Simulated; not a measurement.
# Zn2Sb2Ca, PBE0: a self-consistent calculation at fixed positions

Program: an electronic-structure code (development build), plane waves with its own PAW datasets. The cell is a known structure type with other elements put in, at an estimated volume. It was generated, and needn't be a real material.

## Input

Lengths are in Å, energies in eV and positions fractional. Keys for the starting density, mixing and convergence are left out.

```yaml
crystal:
  lattice:
    - [2.234839, 3.870853, 0.0]
    - [-2.234839, 3.870853, 0.0]
    - [0.0, 0.0, 7.303969]
  atoms:
    - { symbol: Zn, position: [0.3333, 0.3334, 0.6297] }
    - { symbol: Zn, position: [0.6667, 0.6666, 0.3703] }
    - { symbol: Sb, position: [0.3333, 0.3334, 0.2387] }
    - { symbol: Sb, position: [0.6667, 0.6666, 0.7613] }
    - { symbol: Ca, position: [0.0, 0.0, 0.0] }
kpoints:
  mp_grid: { grid: [3, 3, 2], shift: [0, 0, 0] }
magnetization:
  spin_polarized: false
scf:
  occupations: { method: fermi_dirac }
hamiltonian:
  pseudopotentials: { kind: paw }
  xc: pbe0
basis:
  ecutwfc: 420
```

## Result

The hybrid ran on the mesh above. Its free energy and density were then corrected to a 5×5×3 mesh, by adding the change that a PBE run showed between the two meshes.

- Free energy: -21434.3727 eV per cell, -4286.8745 eV per atom (its zero depends on the PAW datasets)
- Valence electrons: 64
- k-points at the start of the run: 8
- Spin: not polarised

Electrons near each atom are the smooth valence density's integral over a sphere (radii in Å: Zn 1.40, Sb 1.40, Ca 1.40). The spheres may overlap, only waves up to 11 Å⁻¹ are summed, and the values aren't ionic charges.

| Atom | Electrons |
|---|---|
| Zn 1 | 11.07 |
| Zn 2 | 11.07 |
| Sb 3 | 13.28 |
| Sb 4 | 13.28 |
| Ca 5 | 8.43 |

Long-wave Fourier components of the smooth valence density, as its integral over the cell times exp(-iG·r), in electrons:

| h k l | d, Å | Re | Im |
|---|---|---|---|
| 0 0 1 | 7.304 | -4.60 | 0.00 |
| 0 1 0 | 3.871 | -13.6 | 0.00 |
| 1 1 0 | 3.871 | -13.5 | 0.00 |
| 1 0 0 | 3.871 | -13.5 | 0.00 |
| 0 0 2 | 3.652 | -15.1 | 0.00 |
| 0 1 1 | 3.420 | 5.83 | 0.00 |
| 0 1 -1 | 3.420 | 17.3 | 0.00 |
| 1 1 1 | 3.420 | 17.3 | 0.00 |
| 1 1 -1 | 3.420 | 5.82 | 0.00 |
| 1 0 1 | 3.420 | 5.82 | 0.00 |
| 1 0 -1 | 3.420 | 17.3 | 0.00 |
| 0 1 2 | 2.656 | -2.15 | 0.00 |
| 0 1 -2 | 2.656 | 28.9 | 0.00 |
| 1 1 2 | 2.656 | 28.9 | 0.00 |

This state isn't known to be the ground state.
